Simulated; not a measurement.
# Mo6Tl2Se6, r2SCAN: a self-consistent calculation at fixed positions

Program: an electronic-structure code (development build), plane waves with its own PAW datasets. The cell is a known structure type with other elements put in, at an estimated volume. It was generated, and needn't be a real material.

## Input

Lengths are in Å, energies in eV and positions fractional. Keys for the starting density, mixing and convergence are left out.

```yaml
crystal:
  lattice:
    - [9.016006, 0.0, 0.0]
    - [-4.508003, 7.808092, 0.0]
    - [0.0, 0.0, 4.382727]
  atoms:
    - { symbol: Mo, position: [0.176, 0.138, 0.25] }
    - { symbol: Mo, position: [0.038, 0.176, 0.75] }
    - { symbol: Mo, position: [0.862, 0.038, 0.25] }
    - { symbol: Mo, position: [0.824, 0.862, 0.75] }
    - { symbol: Mo, position: [0.962, 0.824, 0.25] }
    - { symbol: Mo, position: [0.138, 0.962, 0.75] }
    - { symbol: Tl, position: [0.6667, 0.3333, 0.25] }
    - { symbol: Tl, position: [0.3334, 0.6667, 0.75] }
    - { symbol: Se, position: [0.068, 0.369, 0.25] }
    - { symbol: Se, position: [0.699, 0.068, 0.75] }
    - { symbol: Se, position: [0.631, 0.699, 0.25] }
    - { symbol: Se, position: [0.932, 0.631, 0.75] }
    - { symbol: Se, position: [0.301, 0.932, 0.25] }
    - { symbol: Se, position: [0.369, 0.301, 0.75] }
kpoints:
  mp_grid: { grid: [3, 3, 4], shift: [0.0, 0.0, 0.0] }
magnetization:
  spin_polarized: false
scf:
  occupations: { method: gaussian, width: 0.1109 }
  lower_state_search: "off"
hamiltonian:
  pseudopotentials: { kind: paw }
  xc: r2scan
basis:
  ecutwfc: 500
```

## Result

- Free energy: -85598.5952 eV per cell, -6114.1854 eV per atom (its zero depends on the PAW datasets)
- Energy extrapolated to zero smearing: -85598.5776 eV per cell
- Valence electrons: 206
- k-points at the start of the run: 15
- Spin: not polarised

Electrons near each atom are the smooth valence density's integral over a sphere (radii in Å: Mo 1.40, Tl 1.40, Se 1.40). The spheres may overlap, only waves up to 11 Å⁻¹ are summed, and the values aren't ionic charges.

| Atom | Electrons |
|---|---|
| Mo 1 | 13.16 |
| Mo 2 | 13.16 |
| Mo 3 | 13.16 |
| Mo 4 | 13.16 |
| Mo 5 | 13.16 |
| Mo 6 | 13.16 |
| Tl 7 | 11.15 |
| Tl 8 | 11.15 |
| Se 9 | 15.16 |
| Se 10 | 15.16 |
| Se 11 | 15.16 |
| Se 12 | 15.16 |
| Se 13 | 15.16 |
| Se 14 | 15.16 |

Long-wave Fourier components of the smooth valence density, as its integral over the cell times exp(-iG·r), in electrons:

| h k l | d, Å | Re | Im |
|---|---|---|---|
| 0 1 0 | 7.808 | 38.3 | 0.00 |
| 1 0 0 | 7.808 | 38.3 | 0.00 |
| 1 -1 0 | 7.808 | 38.3 | 0.00 |
| 1 1 0 | 4.508 | -1.62 | -0.01 |
| 1 -2 0 | 4.508 | -1.62 | -0.01 |
| 2 -1 0 | 4.508 | -1.62 | -0.01 |
| 0 2 0 | 3.904 | -11.3 | 0.00 |
| 2 0 0 | 3.904 | -11.3 | 0.01 |
| 2 -2 0 | 3.904 | -11.3 | 0.01 |
| 0 1 1 | 3.822 | -1.09 | 0.00 |
| 0 1 -1 | 3.822 | 1.09 | 0.00 |
| 1 0 1 | 3.822 | 1.09 | 0.00 |
| 1 0 -1 | 3.822 | -1.09 | 0.00 |
| 1 -1 1 | 3.822 | -1.09 | 0.00 |

This state isn't known to be the ground state.
